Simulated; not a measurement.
# F4Cs2Ag, a composed functional: a self-consistent calculation at fixed positions

Program: an electronic-structure code (development build), plane waves with its own PAW datasets. The cell is a known structure type with other elements put in, at an estimated volume, with no exact symmetry. It was generated, and needn't be a real material.

## Input

Lengths are in Å, energies in eV and positions fractional. Keys for the starting density, mixing and convergence are left out.

```yaml
crystal:
  lattice:
    - [0.00719993, 4.45866183, -0.00136207]
    - [4.45580219, 0.00719993, 0.00498894]
    - [2.22377403, 2.23504124, -6.90595962]
  atoms:
    - { symbol: F, position: [0.168428, 0.16422, 0.673205] }
    - { symbol: F, position: [0.863435, 0.850296, 0.287338] }
    - { symbol: Cs, position: [0.359361, 0.339806, 0.276604] }
    - { symbol: Cs, position: [0.586611, 0.632555, 0.742476] }
    - { symbol: F, position: [0.552066, 0.01674, 0.995964] }
    - { symbol: F, position: [0.999876, 0.506412, 0.992475] }
    - { symbol: Ag, position: [0.972068, 0.035831, 0.027511] }
kpoints:
  mp_grid: { grid: [4, 4, 3], shift: [0.0, 0.0, 0.0] }
magnetization:
  spin_polarized: false
scf:
  occupations: { method: cold, width: 0.0647 }
  lower_state_search: "off"
hamiltonian:
  pseudopotentials: { kind: paw }
  xc: { exchange: r2scan, correlation: pbe }
basis:
  ecutwfc: 500
```

## Result

- Free energy: -22216.0936 eV per cell, -3173.7277 eV per atom (its zero depends on the PAW datasets)
- Energy extrapolated to zero smearing: -22216.0950 eV per cell
- Valence electrons: 65
- k-points at the start of the run: 26
- Spin: not polarised

Electrons near each atom are the smooth valence density's integral over a sphere (radii in Å: F 0.96, Cs 1.40, Ag 1.40). The spheres may overlap, only waves up to 11 Å⁻¹ are summed, and the values aren't ionic charges.

| Atom | Electrons |
|---|---|
| F 1 | 6.69 |
| F 2 | 6.82 |
| Cs 3 | 6.73 |
| Cs 4 | 6.74 |
| F 5 | 6.77 |
| F 6 | 6.76 |
| Ag 7 | 18.52 |

Long-wave Fourier components of the smooth valence density, as its integral over the cell times exp(-iG·r), in electrons:

| h k l | d, Å | Re | Im |
|---|---|---|---|
| 0 0 1 | 6.908 | 24.3 | -2.86 |
| 1 0 1 | 4.244 | 16.8 | 1.79 |
| 0 1 0 | 4.244 | 15.6 | -4.66 |
| 1 0 0 | 4.242 | 15.0 | 2.59 |
| 0 1 1 | 4.238 | 14.0 | -5.95 |
| 0 0 2 | 3.454 | 8.50 | -5.21 |
| 0 1 -1 | 3.206 | 7.80 | 1.80 |
| 1 0 2 | 3.204 | 8.03 | -1.48 |
| 1 0 -1 | 3.202 | 6.66 | 9.76 |
| 0 1 2 | 3.199 | 5.30 | -10.1 |
| 1 1 1 | 3.157 | 19.7 | 0.36 |
| 1 -1 0 | 3.147 | 18.5 | 5.94 |
| 1 1 0 | 2.873 | -2.46 | 2.32 |
| 1 1 2 | 2.870 | -3.69 | -3.44 |

This state isn't known to be the ground state.
